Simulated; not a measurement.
# CdAs, a composed functional with spin-orbit coupling: a self-consistent calculation at fixed positions

Program: an electronic-structure code (development build), plane waves with its own PAW datasets. The cell is a known structure type with other elements put in, at an estimated volume. It was generated, and needn't be a real material.

## Input

Lengths are in Å, energies in eV and positions fractional. Keys for the starting density, mixing and convergence are left out.

```yaml
crystal:
  lattice:
    - [0.0, 2.960714, 2.960714]
    - [2.960714, 0.0, 2.960714]
    - [2.960714, 2.960714, 0.0]
  atoms:
    - { symbol: Cd, position: [0.0, 0.0, 0.0] }
    - { symbol: As, position: [0.25, 0.25, 0.25] }
kpoints:
  mp_grid: { grid: [3, 3, 3], shift: [0, 0, 0] }
magnetization:
  noncollinear: true
  spin_orbit: true
scf:
  occupations: { method: fermi_dirac }
hamiltonian:
  pseudopotentials: { kind: paw_fr }
  xc:
    exchange: pbe
    correlation: pbe
    exx: { coeff: 0.428, omega: 0.244 }
basis:
  ecutwfc: 420
```

## Result

The hybrid ran on the mesh above. Its free energy and density were then corrected to a 5×5×5 mesh, by adding the change that a PBE run showed between the two meshes.

- Free energy: -13113.6120 eV per cell, -6556.8060 eV per atom (its zero depends on the PAW datasets)
- Valence electrons: 35
- k-points at the start of the run: 4
- Spin: spinor wavefunctions, with every site's spin moment under 0.01 μB

Electrons near each atom are the smooth valence density's integral over a sphere (radii in Å: Cd 1.40, As 1.40). The spheres may overlap, only waves up to 11 Å⁻¹ are summed, and the values aren't ionic charges.

| Atom | Electrons |
|---|---|
| Cd 1 | 18.93 |
| As 2 | 14.08 |

Long-wave Fourier components of the smooth valence density, as its integral over the cell times exp(-iG·r), in electrons:

| h k l | d, Å | Re | Im |
|---|---|---|---|
| 0 0 1 | 3.419 | 14.5 | -10.9 |
| 0 1 0 | 3.419 | 14.5 | -10.9 |
| 1 0 0 | 3.419 | 14.5 | -10.9 |
| 1 1 1 | 3.419 | 14.5 | 10.9 |
| 0 1 1 | 2.961 | 3.41 | 0.00 |
| 1 0 1 | 2.961 | 3.41 | 0.00 |
| 1 1 0 | 2.961 | 3.41 | 0.00 |
| 1 2 1 | 2.094 | 17.2 | 0.00 |
| 2 1 1 | 2.094 | 17.2 | 0.00 |
| 0 1 -1 | 2.094 | 17.2 | 0.00 |
| 1 0 -1 | 2.094 | 17.2 | 0.00 |
| 1 1 2 | 2.094 | 17.2 | 0.00 |
| 1 -1 0 | 2.094 | 17.2 | 0.00 |
| 0 1 2 | 1.785 | 7.91 | 6.29 |

This state isn't known to be the ground state.
